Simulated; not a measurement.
# Ba2CdClO2, a composed functional: a self-consistent calculation at fixed positions

Program: an electronic-structure code (development build), plane waves with its own PAW datasets. The cell is a known structure type with other elements put in, then strained and with its atoms displaced. It was generated, and needn't be a real material.

## Input

Lengths are in Å, energies in eV and positions fractional. Keys for the starting density, mixing and convergence are left out.

```yaml
crystal:
  lattice:
    - [2.156253, 3.743807, -0.001373]
    - [-2.170241, 3.751882, -0.007253]
    - [0.017794, -2.509685, 9.653185]
  atoms:
    - { symbol: Ba, position: [0.257296, 0.26355, 0.76592] }
    - { symbol: Ba, position: [0.739421, 0.753916, 0.236595] }
    - { symbol: Cd, position: [0.503504, 0.495013, 0.495952] }
    - { symbol: Cl, position: [0.000507, 0.000148, 0.000596] }
    - { symbol: O, position: [0.4319, 0.439773, 0.305805] }
    - { symbol: O, position: [0.559411, 0.565456, 0.685537] }
kpoints:
  mp_grid: { grid: [5, 5, 2], shift: [0.0, 0.5, 0.5] }
magnetization:
  spin_polarized: false
scf:
  occupations: { method: fermi_dirac }
  lower_state_search: "off"
hamiltonian:
  pseudopotentials: { kind: paw }
  xc:
    exchange: { pbe: { weight: 1.0, kappa: 0.731, mu: 0.1229 } }
    correlation: lda
basis:
  ecutwfc: 420
```

## Result

- Free energy: -22274.4997 eV per cell, -3712.4166 eV per atom (its zero depends on the PAW datasets)
- Energy extrapolated to zero smearing: -22274.4423 eV per cell
- Valence electrons: 59
- k-points at the start of the run: 25
- Spin: not polarised

Electrons near each atom are the smooth valence density's integral over a sphere (radii in Å: Ba 1.40, Cd 1.40, Cl 1.28, O 0.95). The spheres may overlap, only waves up to 11 Å⁻¹ are summed, and the values aren't ionic charges.

| Atom | Electrons |
|---|---|
| Ba 1 | 7.40 |
| Ba 2 | 7.41 |
| Cd 3 | 19.56 |
| Cl 4 | 6.24 |
| O 5 | 5.75 |
| O 6 | 5.74 |

Long-wave Fourier components of the smooth valence density, as its integral over the cell times exp(-iG·r), in electrons:

| h k l | d, Å | Re | Im |
|---|---|---|---|
| 0 0 1 | 9.650 | -15.3 | -0.65 |
| 0 0 2 | 4.825 | 1.91 | 0.56 |
| 0 1 0 | 3.720 | -20.3 | -0.30 |
| 1 1 -1 | 3.718 | -20.1 | 0.40 |
| 1 0 0 | 3.711 | -20.6 | 0.06 |
| 0 1 -1 | 3.636 | 17.2 | 0.23 |
| 1 1 0 | 3.626 | 17.2 | 0.61 |
| 1 0 -1 | 3.621 | 17.2 | -0.88 |
| 1 1 -2 | 3.331 | 26.4 | -0.81 |
| 0 1 1 | 3.327 | 26.3 | 0.28 |
| 1 0 1 | 3.325 | 26.3 | 0.03 |
| 0 0 3 | 3.217 | -3.73 | -0.36 |
| 0 1 -2 | 3.154 | -7.23 | 0.05 |
| 1 1 1 | 3.143 | -7.41 | -0.28 |

This state isn't known to be the ground state.
